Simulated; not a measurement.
# RbIO3, PBE: a self-consistent calculation at fixed positions

Program: an electronic-structure code (development build), plane waves with its own PAW datasets. The cell is strained, with displaced atoms. It was generated, and needn't be a real material.

## Input

Lengths are in Å, energies in eV and positions fractional. Keys for the starting density, mixing and convergence are left out.

```yaml
crystal:
  lattice:
    - [4.350102, 0.007886, 0.265771]
    - [0.007886, 4.573287, -0.039029]
    - [0.265771, -0.039029, 4.470236]
  atoms:
    - { symbol: Rb, position: [0.989897, 0.943527, 0.002296] }
    - { symbol: I, position: [0.46447, 0.522085, 0.569192] }
    - { symbol: O, position: [0.564622, 0.498591, 0.061891] }
    - { symbol: O, position: [0.012185, 0.50265, 0.503502] }
    - { symbol: O, position: [0.530777, 0.991923, 0.562575] }
kpoints:
  mp_grid: { grid: [4, 4, 4], shift: [0.0, 0.5, 0.5] }
magnetization:
  spin_polarized: false
scf:
  occupations: { method: fermi_dirac }
  lower_state_search: "off"
hamiltonian:
  pseudopotentials: { kind: paw }
  xc: pbe
basis:
  ecutwfc: 420
```

## Result

- Free energy: -12477.6149 eV per cell, -2495.5230 eV per atom (its zero depends on the PAW datasets)
- Energy extrapolated to zero smearing: -12477.6127 eV per cell
- Valence electrons: 44
- k-points at the start of the run: 32
- Spin: not polarised

Electrons near each atom are the smooth valence density's integral over a sphere (radii in Å: Rb 1.40, I 1.40, O 0.95). The spheres may overlap, only waves up to 11 Å⁻¹ are summed, and the values aren't ionic charges.

| Atom | Electrons |
|---|---|
| Rb 1 | 7.50 |
| I 2 | 14.84 |
| O 3 | 5.48 |
| O 4 | 5.55 |
| O 5 | 5.48 |

Long-wave Fourier components of the smooth valence density, as the integral over the cell of the density times exp(-iG·r), in electrons:

| h k l | d, Å | Re | Im |
|---|---|---|---|
| 0 1 0 | 4.573 | -12.2 | 4.24 |
| 0 0 1 | 4.445 | -10.7 | 5.36 |
| 1 0 0 | 4.327 | -11.0 | 0.33 |
| 1 0 1 | 3.305 | 10.9 | -0.73 |
| 0 1 -1 | 3.216 | 10.3 | 0.87 |
| 0 1 1 | 3.160 | 8.74 | -0.99 |
| 1 1 0 | 3.151 | 9.31 | 1.99 |
| 1 -1 0 | 3.135 | 8.89 | 1.89 |
| 1 0 -1 | 2.929 | 7.17 | 7.43 |
| 1 -1 1 | 2.691 | 4.71 | -6.18 |
| 1 1 1 | 2.667 | 5.35 | -0.99 |
| 1 1 -1 | 2.484 | 6.90 | -2.21 |
| 1 -1 -1 | 2.450 | 8.38 | -6.40 |
| 0 2 0 | 2.286 | 19.8 | -0.05 |

This state isn't known to be the ground state.
